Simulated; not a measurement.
# Sr2F12Pb2, PBE: a self-consistent calculation at fixed positions

Program: an electronic-structure code (development build), plane waves with its own PAW datasets. The cell is disordered. It was generated, and needn't be a real material.

## Input

Lengths are in Å, energies in eV and positions fractional. Keys for the starting density, mixing and convergence are left out.

```yaml
crystal:
  lattice:
    - [6.97656, -0.737019, -0.219641]
    - [0.572203, 6.711931, 0.435473]
    - [-0.885568, 1.370296, 5.777477]
  atoms:
    - { symbol: Sr, position: [0.632125, 0.347693, 0.731262] }
    - { symbol: Sr, position: [0.188762, 0.571697, 0.889097] }
    - { symbol: F, position: [0.096301, 0.966581, 0.396481] }
    - { symbol: F, position: [0.215874, 0.82766, 0.216035] }
    - { symbol: F, position: [0.816766, 0.176891, 0.41051] }
    - { symbol: F, position: [0.9966, 0.339809, 0.565104] }
    - { symbol: F, position: [0.886551, 0.453341, 0.232609] }
    - { symbol: F, position: [0.741173, 0.717006, 0.412077] }
    - { symbol: F, position: [0.101771, 0.584825, 0.384469] }
    - { symbol: F, position: [0.599302, 0.800818, 0.613192] }
    - { symbol: F, position: [0.327951, 0.986507, 0.893754] }
    - { symbol: F, position: [0.209135, 0.223395, 0.478924] }
    - { symbol: F, position: [0.493474, 0.767347, 0.164143] }
    - { symbol: F, position: [0.018477, 0.160657, 0.983933] }
    - { symbol: Pb, position: [0.455699, 0.112661, 0.264223] }
    - { symbol: Pb, position: [0.809968, 0.836761, 0.001549] }
kpoints:
  mp_grid: { grid: [3, 3, 3], shift: [0.0, 0.5, 0.5] }
magnetization:
  spin_polarized: false
scf:
  occupations: { method: fermi_dirac }
  lower_state_search: "off"
hamiltonian:
  pseudopotentials: { kind: paw }
  xc: pbe
basis:
  ecutwfc: 420
```

## Result

- Free energy: -40586.5441 eV per cell, -2536.6590 eV per atom (its zero depends on the PAW datasets)
- Energy extrapolated to zero smearing: -40586.3083 eV per cell
- Valence electrons: 132
- k-points at the start of the run: 14
- Spin: not polarised

Electrons near each atom are the smooth valence density's integral over a sphere (radii in Å: Sr 1.40, F 0.96, Pb 1.40). The spheres may overlap, only waves up to 11 Å⁻¹ are summed, and the values aren't ionic charges.

| Atom | Electrons |
|---|---|
| Sr 1 | 7.85 |
| Sr 2 | 7.83 |
| F 3 | 6.47 |
| F 4 | 6.53 |
| F 5 | 6.55 |
| F 6 | 6.51 |
| F 7 | 6.56 |
| F 8 | 6.59 |
| F 9 | 6.51 |
| F 10 | 6.62 |
| F 11 | 6.58 |
| F 12 | 6.52 |
| F 13 | 6.59 |
| F 14 | 6.60 |
| Pb 15 | 11.70 |
| Pb 16 | 11.71 |

Long-wave Fourier components of the smooth valence density, as its integral over the cell times exp(-iG·r), in electrons:

| h k l | d, Å | Re | Im |
|---|---|---|---|
| 1 0 0 | 6.872 | 10.3 | -0.23 |
| 0 1 0 | 6.483 | 13.4 | 4.35 |
| 0 0 1 | 5.650 | -6.78 | -22.4 |
| 0 1 1 | 5.003 | 14.6 | 4.40 |
| 1 0 -1 | 4.875 | -0.90 | 0.50 |
| 1 1 0 | 4.801 | -16.9 | -15.3 |
| 1 -1 0 | 4.634 | -7.84 | 2.42 |
| 1 -1 -1 | 4.373 | 9.97 | -10.5 |
| 1 0 1 | 3.986 | -8.10 | -7.17 |
| 1 1 1 | 3.780 | 2.82 | 10.8 |
| 0 1 -1 | 3.772 | 0.78 | 19.9 |
| 1 1 -1 | 3.548 | 7.87 | 0.81 |
| 2 0 0 | 3.436 | -3.04 | -6.75 |
| 0 2 0 | 3.241 | -15.2 | 1.82 |

This state isn't known to be the ground state.
